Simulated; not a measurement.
# CdBi2O4Br, PBE: a self-consistent calculation at fixed positions

Program: an electronic-structure code (development build), plane waves with its own PAW datasets. The cell is a known structure type with other elements put in, then strained and with its atoms displaced. It was generated, and needn't be a real material.

## Input

Lengths are in Å, energies in eV and positions fractional. Keys for the starting density, mixing and convergence are left out.

```yaml
crystal:
  lattice:
    - [3.8581, 0.012021, -0.009727]
    - [0.012021, 3.748125, -0.026378]
    - [-0.023074, -0.062571, 9.052187]
  atoms:
    - { symbol: Cd, position: [0.012794, 0.019013, 0.491038] }
    - { symbol: Bi, position: [0.487242, 0.496097, 0.742726] }
    - { symbol: Bi, position: [0.539452, 0.465287, 0.277213] }
    - { symbol: O, position: [0.501233, 0.014723, 0.861433] }
    - { symbol: O, position: [0.002603, 0.51907, 0.842636] }
    - { symbol: O, position: [0.51, 0.028805, 0.149433] }
    - { symbol: O, position: [0.970238, 0.48461, 0.14701] }
    - { symbol: Br, position: [0.972268, 0.010507, 0.998259] }
kpoints:
  mp_grid: { grid: [5, 5, 2], shift: [0.5, 0.5, 0.5] }
magnetization:
  spin_polarized: false
scf:
  occupations: { method: fermi_dirac }
  lower_state_search: "off"
hamiltonian:
  pseudopotentials: { kind: paw }
  xc: pbe
basis:
  ecutwfc: 420
```

## Result

- Free energy: -38089.5955 eV per cell, -4761.1994 eV per atom (its zero depends on the PAW datasets)
- Energy extrapolated to zero smearing: -38089.5211 eV per cell
- Valence electrons: 81
- k-points at the start of the run: 25
- Spin: not polarised

Electrons near each atom are the smooth valence density's integral over a sphere (radii in Å: Cd 1.40, Bi 1.40, O 0.95, Br 1.40). The spheres may overlap, only waves up to 11 Å⁻¹ are summed, and the values aren't ionic charges.

| Atom | Electrons |
|---|---|
| Cd 1 | 18.69 |
| Bi 2 | 12.98 |
| Bi 3 | 13.02 |
| O 4 | 5.64 |
| O 5 | 5.66 |
| O 6 | 5.64 |
| O 7 | 5.60 |
| Br 8 | 5.92 |

Long-wave Fourier components of the smooth valence density, as its integral over the cell times exp(-iG·r), in electrons:

| h k l | d, Å | Re | Im |
|---|---|---|---|
| 0 0 1 | 9.051 | -1.71 | -0.86 |
| 0 0 2 | 4.526 | -6.11 | 4.51 |
| 1 0 0 | 3.858 | 0.00 | 2.21 |
| 0 1 0 | 3.748 | -0.04 | -5.58 |
| 1 0 -1 | 3.555 | -13.5 | 2.81 |
| 1 0 1 | 3.543 | -5.86 | 1.43 |
| 0 1 -1 | 3.480 | -5.79 | 2.56 |
| 0 1 1 | 3.446 | -11.7 | -0.34 |
| 0 0 3 | 3.017 | -22.1 | -3.20 |
| 1 0 -2 | 2.943 | 29.0 | -1.58 |
| 1 0 2 | 2.929 | 29.8 | -2.52 |
| 0 1 -2 | 2.906 | 31.3 | 0.06 |
| 0 1 2 | 2.867 | 30.0 | 0.28 |
| 1 1 0 | 2.697 | 12.0 | -0.94 |

This state isn't known to be the ground state.
